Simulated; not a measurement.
# Ta2S6, a composed functional: a self-consistent calculation at fixed positions

Program: an electronic-structure code (development build), plane waves with its own PAW datasets. The cell is a known structure type with other elements put in, at an estimated volume, with no exact symmetry. It was generated, and needn't be a real material.

## Input

Lengths are in Å, energies in eV and positions fractional. Keys for the starting density, mixing and convergence are left out.

```yaml
crystal:
  lattice:
    - [1.64325388, 2.81963761, 0.09191145]
    - [-1.70220935, 2.85367598, 0.04401548]
    - [0.25260645, 0.41389752, 17.09894613]
  atoms:
    - { symbol: Ta, position: [0.381071, 0.314688, 0.248187] }
    - { symbol: Ta, position: [0.667494, 0.644527, 0.757068] }
    - { symbol: S, position: [0.945969, 0.019317, 0.161004] }
    - { symbol: S, position: [0.972739, 0.983525, 0.656658] }
    - { symbol: S, position: [0.085601, 0.968609, 0.355326] }
    - { symbol: S, position: [0.990265, 0.968867, 0.836343] }
    - { symbol: S, position: [0.99062, 0.073862, 0.003577] }
    - { symbol: S, position: [0.003686, 0.008562, 0.505378] }
kpoints:
  mp_grid: { grid: [6, 6, 1], shift: [0.0, 0.0, 0.5] }
magnetization:
  spin_polarized: false
scf:
  occupations: { method: fermi_dirac }
  lower_state_search: "off"
hamiltonian:
  pseudopotentials: { kind: paw }
  xc: { exchange: slater, correlation: pbe }
basis:
  ecutwfc: 420
```

## Result

- Free energy: -24314.8610 eV per cell, -3039.3576 eV per atom (its zero depends on the PAW datasets)
- Energy extrapolated to zero smearing: -24314.7631 eV per cell
- Valence electrons: 62
- k-points at the start of the run: 20
- Spin: not polarised

Electrons near each atom are the smooth valence density's integral over a sphere (radii in Å: Ta 1.40, S 1.32). The spheres may overlap, only waves up to 11 Å⁻¹ are summed, and the values aren't ionic charges.

| Atom | Electrons |
|---|---|
| Ta 1 | 11.41 |
| Ta 2 | 11.54 |
| S 3 | 5.55 |
| S 4 | 5.27 |
| S 5 | 5.19 |
| S 6 | 5.60 |
| S 7 | 4.71 |
| S 8 | 4.75 |

Long-wave Fourier components of the smooth valence density, as its integral over the cell times exp(-iG·r), in electrons:

| h k l | d, Å | Re | Im |
|---|---|---|---|
| 0 0 1 | 17.078 | 0.00 | 0.37 |
| 0 0 2 | 8.539 | -20.9 | 0.36 |
| 0 0 3 | 5.693 | -2.14 | -1.02 |
| 0 0 4 | 4.270 | 14.8 | -1.28 |
| 0 0 5 | 3.416 | 4.32 | 0.17 |
| 0 1 0 | 2.908 | 7.30 | -1.03 |
| 0 1 -1 | 2.867 | 10.4 | 0.17 |
| 0 1 1 | 2.866 | -11.7 | -2.23 |
| 1 0 0 | 2.853 | 5.44 | 1.42 |
| 0 0 6 | 2.846 | 0.97 | -0.25 |
| 1 0 1 | 2.837 | -10.4 | 3.30 |
| 1 1 0 | 2.834 | 8.45 | 0.04 |
| 1 1 1 | 2.818 | 9.66 | -0.28 |
| 1 0 -1 | 2.792 | 9.59 | -0.61 |

This state isn't known to be the ground state.
